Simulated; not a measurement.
# Au4Rb4Se4, a composed functional: a self-consistent calculation at fixed positions

Program: an electronic-structure code (development build), plane waves with its own PAW datasets. The cell is a slab in vacuum. It was generated, and needn't be a real material.

## Input

Lengths are in Å, energies in eV and positions fractional. Keys for the starting density, mixing and convergence are left out.

```yaml
crystal:
  lattice:
    - [8.118118, 0.0, 0.0]
    - [-4.208768, -7.558831, 0.0]
    - [0.0, 0.0, 14.865398]
  atoms:
    - { symbol: Au, position: [0.84576, 0.094949, 0.075232] }
    - { symbol: Au, position: [0.393252, 0.274276, 0.275801] }
    - { symbol: Au, position: [0.614264, 0.654882, 0.168251] }
    - { symbol: Au, position: [0.21821, 0.881447, 0.378118] }
    - { symbol: Rb, position: [0.103642, 0.865343, 0.127238] }
    - { symbol: Rb, position: [0.708599, 0.064539, 0.331344] }
    - { symbol: Rb, position: [0.595307, 0.300285, 0.048688] }
    - { symbol: Rb, position: [0.163975, 0.468597, 0.222002] }
    - { symbol: Se, position: [0.55686, 0.89811, 0.128936] }
    - { symbol: Se, position: [0.114048, 0.066103, 0.339216] }
    - { symbol: Se, position: [0.175201, 0.289855, 0.022303] }
    - { symbol: Se, position: [0.73802, 0.464758, 0.228425] }
kpoints:
  mp_grid: { grid: [3, 3, 1], shift: [0.5, 0.0, 0.0] }
magnetization:
  spin_polarized: false
scf:
  occupations: { method: fermi_dirac }
  lower_state_search: "off"
hamiltonian:
  pseudopotentials: { kind: paw }
  xc: { exchange: rpw86, correlation: pbe }
basis:
  ecutwfc: 420
```

## Result

- Free energy: -88147.3551 eV per cell, -7345.6129 eV per atom (its zero depends on the PAW datasets)
- Energy extrapolated to zero smearing: -88147.2651 eV per cell
- Valence electrons: 176
- k-points at the start of the run: 5
- Spin: not polarised

Electrons near each atom are the smooth valence density's integral over a sphere (radii in Å: Au 1.40, Rb 1.40, Se 1.40). The spheres may overlap, only waves up to 11 Å⁻¹ are summed, and the values aren't ionic charges.

| Atom | Electrons |
|---|---|
| Au 1 | 17.95 |
| Au 2 | 17.90 |
| Au 3 | 17.86 |
| Au 4 | 17.87 |
| Rb 5 | 7.44 |
| Rb 6 | 7.45 |
| Rb 7 | 7.48 |
| Rb 8 | 7.47 |
| Se 9 | 15.28 |
| Se 10 | 15.40 |
| Se 11 | 14.91 |
| Se 12 | 15.10 |

Long-wave Fourier components of the smooth valence density, as the integral over the cell of the density times exp(-iG·r), in electrons:

| h k l | d, Å | Re | Im |
|---|---|---|---|
| 0 0 1 | 14.865 | 41.1 | -123 |
| 0 1 0 | 7.559 | 24.4 | -21.9 |
| 0 0 2 | 7.433 | -27.0 | -24.0 |
| 1 -1 0 | 7.211 | 27.3 | -3.34 |
| 1 0 0 | 7.093 | -8.75 | -4.75 |
| 0 1 1 | 6.738 | -15.3 | -25.4 |
| 0 1 -1 | 6.738 | -1.98 | -3.45 |
| 1 -1 1 | 6.488 | -3.09 | 15.6 |
| 1 -1 -1 | 6.488 | 24.0 | 54.6 |
| 1 0 1 | 6.401 | -6.46 | 39.5 |
| 1 0 -1 | 6.401 | -7.57 | 11.5 |
| 0 1 2 | 5.300 | 30.1 | 9.53 |
| 0 1 -2 | 5.300 | 9.95 | -24.8 |
| 1 -1 2 | 5.176 | 25.4 | 24.2 |

This state isn't known to be the ground state.
